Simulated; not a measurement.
# LaAg2, r2SCAN: a self-consistent calculation at fixed positions

Program: an electronic-structure code (development build), plane waves with its own PAW datasets. The cell is a known structure type with other elements put in, at an estimated volume. It was generated, and needn't be a real material.

## Input

Lengths are in Å, energies in eV and positions fractional. Keys for the starting density, mixing and convergence are left out.

```yaml
crystal:
  lattice:
    - [2.321612, 4.02115, 0.0]
    - [-2.321612, 4.02115, 0.0]
    - [0.0, 0.0, 4.081121]
  atoms:
    - { symbol: La, position: [0.0, 0.0, 0.0] }
    - { symbol: Ag, position: [0.3333, 0.3334, 0.5] }
    - { symbol: Ag, position: [0.6666, 0.6667, 0.5] }
kpoints:
  mp_grid: { grid: [5, 5, 5], shift: [0.0, 0.0, 0.0] }
magnetization:
  spin_polarized: false
scf:
  occupations: { method: fermi_dirac }
  lower_state_search: "off"
hamiltonian:
  pseudopotentials: { kind: paw }
  xc: r2scan
basis:
  ecutwfc: 500
```

## Result

- Free energy: -21473.4182 eV per cell, -7157.8061 eV per atom (its zero depends on the PAW datasets)
- Energy extrapolated to zero smearing: -21473.3885 eV per cell
- Valence electrons: 49
- k-points at the start of the run: 27
- Spin: not polarised

Electrons near each atom are the smooth valence density's integral over a sphere (radii in Å: La 1.40, Ag 1.40). The spheres may overlap, only waves up to 11 Å⁻¹ are summed, and the values aren't ionic charges.

| Atom | Electrons |
|---|---|
| La 1 | 8.10 |
| Ag 2 | 18.20 |
| Ag 3 | 18.20 |

Long-wave Fourier components of the smooth valence density, as its integral over the cell times exp(-iG·r), in electrons:

| h k l | d, Å | Re | Im |
|---|---|---|---|
| 0 0 1 | 4.081 | -24.2 | 0.00 |
| 1 1 0 | 4.021 | -9.10 | 0.00 |
| 0 1 0 | 4.021 | -9.11 | 0.00 |
| 1 0 0 | 4.021 | -9.11 | 0.00 |
| 1 1 1 | 2.864 | 15.8 | 0.00 |
| 1 1 -1 | 2.864 | 15.8 | 0.00 |
| 0 1 1 | 2.864 | 15.8 | 0.00 |
| 0 1 -1 | 2.864 | 15.8 | 0.00 |
| 1 0 1 | 2.864 | 15.8 | 0.00 |
| 1 0 -1 | 2.864 | 15.8 | 0.00 |
| 1 2 0 | 2.322 | 22.3 | -0.01 |
| 2 1 0 | 2.322 | 22.3 | 0.01 |
| 1 -1 0 | 2.322 | 22.3 | 0.01 |
| 0 0 2 | 2.041 | 18.6 | 0.00 |

This state isn't known to be the ground state.
